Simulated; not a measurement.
# TiY, HSE06: a self-consistent calculation at fixed positions

Program: an electronic-structure code (development build), plane waves with its own PAW datasets. The cell is a known structure type with other elements put in, at an estimated volume. It was generated, and needn't be a real material.

## Input

Lengths are in Å, energies in eV and positions fractional. Keys for the starting density, mixing and convergence are left out.

```yaml
crystal:
  lattice:
    - [3.735418, 0.0, 0.0]
    - [0.0, 3.735418, 0.0]
    - [0.0, 0.0, 3.735418]
  atoms:
    - { symbol: Ti, position: [0.0, 0.0, 0.0], spin: 1.0 }
    - { symbol: "Y", position: [0.5, 0.5, 0.5] }
kpoints:
  mp_grid: { grid: [5, 5, 5], shift: [0, 0, 0] }
magnetization:
  spin_polarized: true
scf:
  occupations: { method: fermi_dirac }
hamiltonian:
  pseudopotentials: { kind: paw }
  xc: hse06
basis:
  ecutwfc: 420
```

## Result

- Free energy: -6349.5325 eV per cell, -3174.7663 eV per atom (its zero depends on the PAW datasets)
- Energy extrapolated to zero smearing: -6349.5074 eV per cell
- Valence electrons: 23
- k-points at the start of the run: 10
- Spin: collinear
- Total spin moment of the cell: about 3.0 μB

Electrons near each atom are the smooth valence density's integral over a sphere (radii in Å: Ti 1.40, Y 1.40). The spheres may overlap, only waves up to 11 Å⁻¹ are summed, and the values aren't ionic charges. The spin moments are the program's own, from other spheres that don't overlap.

| Atom | Electrons | Spin moment, μB |
|---|---|---|
| Ti 1 | 10.63 | 1.84 |
| Y 2 | 8.84 | 0.34 |

Long-wave Fourier components of the smooth valence density, as its integral over the cell times exp(-iG·r), in electrons:

| h k l | d, Å | Re | Im |
|---|---|---|---|
| 0 0 1 | 3.735 | 2.00 | 0.00 |
| 0 1 0 | 3.735 | 1.90 | 0.00 |
| 1 0 0 | 3.735 | 2.00 | 0.00 |
| 0 1 1 | 2.641 | 10.9 | 0.00 |
| 0 1 -1 | 2.641 | 10.9 | 0.00 |
| 1 0 1 | 2.641 | 10.9 | 0.00 |
| 1 0 -1 | 2.641 | 10.9 | 0.00 |
| 1 1 0 | 2.641 | 10.9 | 0.00 |
| 1 -1 0 | 2.641 | 10.9 | 0.00 |
| 1 1 1 | 2.157 | 1.98 | 0.00 |
| 1 1 -1 | 2.157 | 1.98 | 0.00 |
| 1 -1 1 | 2.157 | 1.98 | 0.00 |
| 1 -1 -1 | 2.157 | 1.98 | 0.00 |
| 0 0 2 | 1.868 | 7.09 | 0.00 |

This state isn't known to be the ground state.
